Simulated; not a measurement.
# S2F2Tm2, PBE: a self-consistent calculation at fixed positions

Program: an electronic-structure code (development build), plane waves with its own PAW datasets. The cell is a known structure type with other elements put in, then strained and with its atoms displaced. It was generated, and needn't be a real material.

## Input

Lengths are in Å, energies in eV and positions fractional. Keys for the starting density, mixing and convergence are left out.

```yaml
crystal:
  lattice:
    - [3.791792, -0.013005, 0.000692]
    - [-0.013005, 3.7911, 0.006077]
    - [0.001242, 0.010907, 6.760216]
  atoms:
    - { symbol: S, position: [0.241153, 0.244106, 0.638933] }
    - { symbol: S, position: [0.720008, 0.731186, 0.342554] }
    - { symbol: F, position: [0.733545, 0.231831, 0.006418] }
    - { symbol: F, position: [0.215067, 0.723018, 0.002951] }
    - { symbol: Tm, position: [0.239357, 0.253461, 0.215084] }
    - { symbol: Tm, position: [0.734731, 0.757302, 0.749215] }
kpoints:
  mp_grid: { grid: [5, 5, 3], shift: [0.0, 0.5, 0.0] }
magnetization:
  spin_polarized: false
scf:
  occupations: { method: fermi_dirac }
  lower_state_search: "off"
hamiltonian:
  pseudopotentials: { kind: paw }
  xc: pbe
basis:
  ecutwfc: 420
```

## Result

- Free energy: -29253.5655 eV per cell, -4875.5942 eV per atom (its zero depends on the PAW datasets)
- Energy extrapolated to zero smearing: -29253.1460 eV per cell
- Valence electrons: 72
- k-points at the start of the run: 38
- Spin: not polarised

Electrons near each atom are the smooth valence density's integral over a sphere (radii in Å: S 1.32, F 0.96, Tm 1.40). The spheres may overlap, only waves up to 11 Å⁻¹ are summed, and the values aren't ionic charges.

| Atom | Electrons |
|---|---|
| S 1 | 5.37 |
| S 2 | 5.36 |
| F 3 | 6.72 |
| F 4 | 6.72 |
| Tm 5 | 20.78 |
| Tm 6 | 20.74 |

Long-wave Fourier components of the smooth valence density, as its integral over the cell times exp(-iG·r), in electrons:

| h k l | d, Å | Re | Im |
|---|---|---|---|
| 0 0 1 | 6.760 | 11.6 | -0.27 |
| 1 0 0 | 3.792 | -0.31 | 0.02 |
| 0 1 0 | 3.791 | -0.21 | -0.08 |
| 0 0 2 | 3.380 | -22.2 | -8.18 |
| 0 1 1 | 3.311 | -28.1 | -1.92 |
| 1 0 1 | 3.308 | -26.4 | -5.30 |
| 1 0 -1 | 3.307 | 28.6 | -1.23 |
| 0 1 -1 | 3.302 | 27.5 | -4.94 |
| 1 -1 0 | 2.690 | 23.2 | 3.37 |
| 1 1 0 | 2.672 | -23.6 | 0.83 |
| 0 1 2 | 2.527 | -10.1 | -1.90 |
| 1 0 2 | 2.524 | -7.83 | -2.39 |
| 1 0 -2 | 2.523 | 10.3 | -0.79 |
| 0 1 -2 | 2.519 | 8.93 | -1.56 |

This state isn't known to be the ground state.
